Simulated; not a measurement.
# SH2, r2SCAN: a self-consistent calculation at fixed positions

Program: an electronic-structure code (development build), plane waves with its own PAW datasets. The system is an isolated atom, molecule or cluster in a periodic box.

## Input

Lengths are in Å, energies in eV and positions fractional. Keys for the starting density, mixing and convergence are left out.

```yaml
crystal:
  lattice:
    - [10.495255, 0.0, 0.0]
    - [0.0, 10.253491, 0.0]
    - [0.0, 0.0, 10.074863]
  atoms:
    - { symbol: S, position: [0.447594228, 0.440623244, 0.489212005] }
    - { symbol: H, position: [0.569526762, 0.465771957, 0.448435503] }
    - { symbol: H, position: [0.430473238, 0.559376756, 0.551564497] }
kpoints:
  mp_grid: { grid: [1, 1, 1], shift: [0.0, 0.0, 0.0] }
magnetization:
  spin_polarized: true
scf:
  occupations: { method: gaussian, width: 0.126 }
hamiltonian:
  pseudopotentials: { kind: paw }
  xc: r2scan
total_charge: 1
basis:
  ecutwfc: 500
```

## Result

- Free energy: -929.8132 eV per cell, -309.9377 eV per atom (its zero depends on the PAW datasets)
- Energy extrapolated to zero smearing: -929.8132 eV per cell
- Valence electrons: 7
- k-points at the start of the run: 1
- Spin: collinear
- Total spin moment of the cell: about 1.0 μB

Electrons near each atom are the smooth valence density's integral over a sphere (radii in Å: S 1.32, H 0.66). The spheres may overlap, only waves up to 11 Å⁻¹ are summed, and the values aren't ionic charges. The spin moments are the program's own, from other spheres that don't overlap.

| Atom | Electrons | Spin moment, μB |
|---|---|---|
| S 1 | 5.20 | 0.16 |
| H 2 | 0.70 | -0.01 |
| H 3 | 0.69 | -0.01 |

Long-wave Fourier components of the smooth valence density, as its integral over the cell times exp(-iG·r), in electrons:

| h k l | d, Å | Re | Im |
|---|---|---|---|
| 1 0 0 | 10.495 | -6.22 | -1.65 |
| 0 1 0 | 10.254 | -6.19 | -1.74 |
| 0 0 1 | 10.075 | -6.52 | -0.34 |
| 1 1 0 | 7.334 | 5.11 | 2.95 |
| 1 -1 0 | 7.334 | 5.91 | -0.12 |
| 1 0 1 | 7.268 | 5.87 | 1.84 |
| 1 0 -1 | 7.268 | 5.71 | 1.23 |
| 0 1 1 | 7.186 | 5.52 | 1.92 |
| 0 1 -1 | 7.186 | 6.01 | 1.31 |
| 1 1 1 | 5.929 | -4.62 | -2.98 |
| 1 1 -1 | 5.929 | -4.89 | -2.53 |
| 1 -1 1 | 5.929 | -5.81 | -0.21 |
| 1 -1 -1 | 5.929 | -5.20 | 0.43 |
| 2 0 0 | 5.248 | 4.28 | 2.57 |

This state isn't known to be the ground state.
